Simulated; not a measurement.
# Sr4Ni4, PBE: a self-consistent calculation at fixed positions

Program: an electronic-structure code (development build), plane waves with its own PAW datasets. The cell is a known structure type with other elements put in, then strained and with its atoms displaced. It was generated, and needn't be a real material.

## Input

Lengths are in Å, energies in eV and positions fractional. Keys for the starting density, mixing and convergence are left out.

```yaml
crystal:
  lattice:
    - [7.58718, 0.092297, -0.024008]
    - [0.054401, 4.465695, 0.022559]
    - [-0.018581, 0.029623, 5.67597]
  atoms:
    - { symbol: Sr, position: [0.195234, 0.220119, 0.125386] }
    - { symbol: Sr, position: [0.332822, 0.745018, 0.552913] }
    - { symbol: Sr, position: [0.660908, 0.267045, 0.361455] }
    - { symbol: Sr, position: [0.828751, 0.766351, 0.871436] }
    - { symbol: Ni, position: [0.042654, 0.23553, 0.585991] }
    - { symbol: Ni, position: [0.460223, 0.824103, 0.100218] }
    - { symbol: Ni, position: [0.54298, 0.242774, 0.915793] }
    - { symbol: Ni, position: [0.950559, 0.756816, 0.366381] }
kpoints:
  mp_grid: { grid: [3, 4, 3], shift: [0.0, 0.0, 0.5] }
magnetization:
  spin_polarized: false
scf:
  occupations: { method: fermi_dirac }
  lower_state_search: "off"
hamiltonian:
  pseudopotentials: { kind: paw }
  xc: pbe
basis:
  ecutwfc: 420
```

## Result

- Free energy: -37534.3252 eV per cell, -4691.7907 eV per atom (its zero depends on the PAW datasets)
- Energy extrapolated to zero smearing: -37534.2387 eV per cell
- Valence electrons: 112
- k-points at the start of the run: 19
- Spin: not polarised

Electrons near each atom are the smooth valence density's integral over a sphere (radii in Å: Sr 1.40, Ni 1.38). The spheres may overlap, only waves up to 11 Å⁻¹ are summed, and the values aren't ionic charges.

| Atom | Electrons |
|---|---|
| Sr 1 | 8.19 |
| Sr 2 | 8.15 |
| Sr 3 | 8.20 |
| Sr 4 | 8.12 |
| Ni 5 | 17.39 |
| Ni 6 | 17.61 |
| Ni 7 | 17.53 |
| Ni 8 | 17.39 |

Long-wave Fourier components of the smooth valence density, as its integral over the cell times exp(-iG·r), in electrons:

| h k l | d, Å | Re | Im |
|---|---|---|---|
| 1 0 0 | 7.585 | -2.13 | 0.33 |
| 0 0 1 | 5.676 | 0.97 | -8.53 |
| 1 0 -1 | 4.559 | -38.4 | 1.98 |
| 1 0 1 | 4.530 | -40.7 | 2.64 |
| 0 1 0 | 4.465 | 11.0 | -1.52 |
| 1 1 0 | 3.889 | -6.02 | -0.20 |
| 1 -1 0 | 3.807 | -2.48 | -4.88 |
| 2 0 0 | 3.793 | 37.9 | 1.48 |
| 0 1 1 | 3.527 | 25.7 | -4.30 |
| 0 1 -1 | 3.491 | -13.8 | 2.24 |
| 1 1 1 | 3.217 | -7.36 | 7.50 |
| 1 1 -1 | 3.200 | -8.83 | 1.61 |
| 1 -1 -1 | 3.180 | -0.71 | -10.3 |
| 2 0 -1 | 3.163 | -5.80 | 1.35 |

This state isn't known to be the ground state.
